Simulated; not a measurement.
# Co3YbB2, PBE: a self-consistent calculation at fixed positions

Program: an electronic-structure code (development build), plane waves with its own PAW datasets. The cell matches entry 1510630 of the Crystallography Open Database, at 1.010 times its volume per atom.

## Input

Lengths are in Å, energies in eV and positions fractional. Keys for the starting density, mixing and convergence are left out.

```yaml
crystal:
  lattice:
    - [5.00217493, 0.0, 0.0]
    - [-2.50108746, 4.33201394, 0.0]
    - [0.0, 0.0, 3.03040487]
  atoms:
    - { symbol: Co, position: [0.5, 0.0, 0.5], spin: 5.0 }
    - { symbol: Co, position: [0.5, 0.5, 0.5], spin: -5.0 }
    - { symbol: Co, position: [0.0, 0.5, 0.5], spin: 5.0 }
    - { symbol: Yb, position: [0.0, 0.0, 0.0], spin: -2.0 }
    - { symbol: B, position: [0.3333, 0.6667, 0.0] }
    - { symbol: B, position: [0.6666, 0.3333, 0.0] }
kpoints:
  mp_grid: { grid: [4, 4, 6], shift: [0.0, 0.0, 0.0] }
magnetization:
  spin_polarized: true
scf:
  occupations: { method: fermi_dirac, width: 0.0454 }
  lower_state_search: "off"
hamiltonian:
  pseudopotentials: { kind: paw }
  xc: pbe
basis:
  ecutwfc: 420
```

## Result

- Free energy: -29487.6083 eV per cell, -4914.6014 eV per atom (its zero depends on the PAW datasets)
- Valence electrons: 81
- Spin: collinear
- Total spin moment of the cell: about -1.0 μB

Electrons near each atom are the smooth valence density's integral over a sphere (radii in Å: Co 1.39, Yb 1.40, B 1.15). The spheres may overlap, only waves up to 11 Å⁻¹ are summed, and the values aren't ionic charges. The spin moments are the program's own, from other spheres that don't overlap.

| Atom | Electrons | Spin moment, μB |
|---|---|---|
| Co 1 | 17.35 | -0.24 |
| Co 2 | 17.35 | -0.24 |
| Co 3 | 17.35 | -0.24 |
| Yb 4 | 22.13 | -0.34 |
| B 5 | 2.97 | 0.01 |
| B 6 | 2.97 | 0.01 |

Long-wave Fourier components of the smooth valence density, as its integral over the cell times exp(-iG·r), in electrons:

| h k l | d, Å | Re | Im |
|---|---|---|---|
| 0 1 0 | 4.332 | 2.91 | 0.00 |
| 1 0 0 | 4.332 | 2.91 | 0.00 |
| 1 -1 0 | 4.332 | 2.91 | 0.00 |
| 0 0 1 | 3.030 | -18.7 | 0.00 |
| 1 1 0 | 2.501 | 4.98 | 0.00 |
| 1 -2 0 | 2.501 | 4.98 | 0.00 |
| 2 -1 0 | 2.501 | 4.98 | 0.00 |
| 0 1 1 | 2.483 | 24.7 | 0.00 |
| 0 1 -1 | 2.483 | 24.7 | 0.00 |
| 1 0 1 | 2.483 | 24.7 | 0.00 |
| 1 0 -1 | 2.483 | 24.7 | 0.00 |
| 1 -1 1 | 2.483 | 24.7 | 0.00 |
| 1 -1 -1 | 2.483 | 24.7 | 0.00 |
| 0 2 0 | 2.166 | 42.7 | 0.00 |

This state isn't known to be the ground state.
